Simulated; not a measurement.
# Pb3TlAs2O6Cl4, r2SCAN: a self-consistent calculation at fixed positions

Program: an electronic-structure code (development build), plane waves with its own PAW datasets. The cell is a crystal's, with a point defect. It was generated, and needn't be a real material.

## Input

Lengths are in Å, energies in eV and positions fractional. Keys for the starting density, mixing and convergence are left out.

```yaml
crystal:
  lattice:
    - [6.494043, 0.01192, -0.006693]
    - [0.010275, 5.593597, 0.009992]
    - [-0.123079, 0.016597, 9.400071]
  atoms:
    - { symbol: Pb, position: [0.283433, 0.241261, 0.423743] }
    - { symbol: Tl, position: [0.724242, 0.773009, 0.548601] }
    - { symbol: Pb, position: [0.527204, 0.281788, 0.839975] }
    - { symbol: Pb, position: [0.486799, 0.726309, 0.154676] }
    - { symbol: As, position: [0.760762, 0.26419, 0.319608] }
    - { symbol: As, position: [0.219043, 0.775961, 0.672739] }
    - { symbol: O, position: [0.750994, 0.259024, 0.115257] }
    - { symbol: O, position: [0.257103, 0.752492, 0.885578] }
    - { symbol: O, position: [0.63391, 0.032661, 0.359558] }
    - { symbol: O, position: [0.403714, 0.529516, 0.655281] }
    - { symbol: O, position: [0.415837, 0.985548, 0.640329] }
    - { symbol: O, position: [0.603694, 0.501587, 0.339306] }
    - { symbol: Cl, position: [0.256372, 0.26358, 0.10397] }
    - { symbol: Cl, position: [0.750116, 0.751329, 0.903193] }
    - { symbol: Cl, position: [0.877752, 0.254453, 0.660223] }
    - { symbol: Cl, position: [0.140597, 0.767891, 0.351232] }
kpoints:
  mp_grid: { grid: [3, 3, 2], shift: [0.0, 0.5, 0.0] }
magnetization:
  spin_polarized: false
scf:
  occupations: { method: gaussian, width: 0.172 }
  lower_state_search: "off"
hamiltonian:
  pseudopotentials: { kind: paw }
  xc: r2scan
basis:
  ecutwfc: 500
```

## Result

- Free energy: -64694.6050 eV per cell, -4043.4128 eV per atom (its zero depends on the PAW datasets)
- Energy extrapolated to zero smearing: -64694.5333 eV per cell
- Valence electrons: 149
- k-points at the start of the run: 10
- Spin: not polarised

Electrons near each atom are the smooth valence density's integral over a sphere (radii in Å: Pb 1.40, Tl 1.40, As 1.40, O 0.95, Cl 1.28). The spheres may overlap, only waves up to 11 Å⁻¹ are summed, and the values aren't ionic charges.

| Atom | Electrons |
|---|---|
| Pb 1 | 11.74 |
| Tl 2 | 11.06 |
| Pb 3 | 11.72 |
| Pb 4 | 11.75 |
| As 5 | 15.96 |
| As 6 | 14.68 |
| O 7 | 5.46 |
| O 8 | 5.41 |
| O 9 | 5.90 |
| O 10 | 5.66 |
| O 11 | 5.70 |
| O 12 | 5.81 |
| Cl 13 | 6.15 |
| Cl 14 | 6.12 |
| Cl 15 | 6.16 |
| Cl 16 | 6.21 |

Long-wave Fourier components of the smooth valence density, as its integral over the cell times exp(-iG·r), in electrons:

| h k l | d, Å | Re | Im |
|---|---|---|---|
| 0 0 1 | 9.400 | -22.9 | -2.42 |
| 1 0 0 | 6.493 | -34.0 | 1.69 |
| 0 1 0 | 5.593 | -1.06 | -0.39 |
| 1 0 -1 | 5.378 | -20.9 | -0.82 |
| 1 0 1 | 5.308 | 12.6 | 1.98 |
| 0 1 1 | 4.814 | -25.1 | 2.19 |
| 0 1 -1 | 4.799 | 13.2 | -3.08 |
| 0 0 2 | 4.700 | -14.5 | 1.79 |
| 1 1 0 | 4.246 | 20.4 | -1.05 |
| 1 -1 0 | 4.230 | -12.4 | -2.63 |
| 1 1 -1 | 3.879 | 14.1 | -2.43 |
| 1 -1 -1 | 3.875 | -10.1 | 3.49 |
| 1 1 1 | 3.860 | -4.52 | 0.33 |
| 1 -1 1 | 3.841 | 8.98 | -0.93 |

This state isn't known to be the ground state.
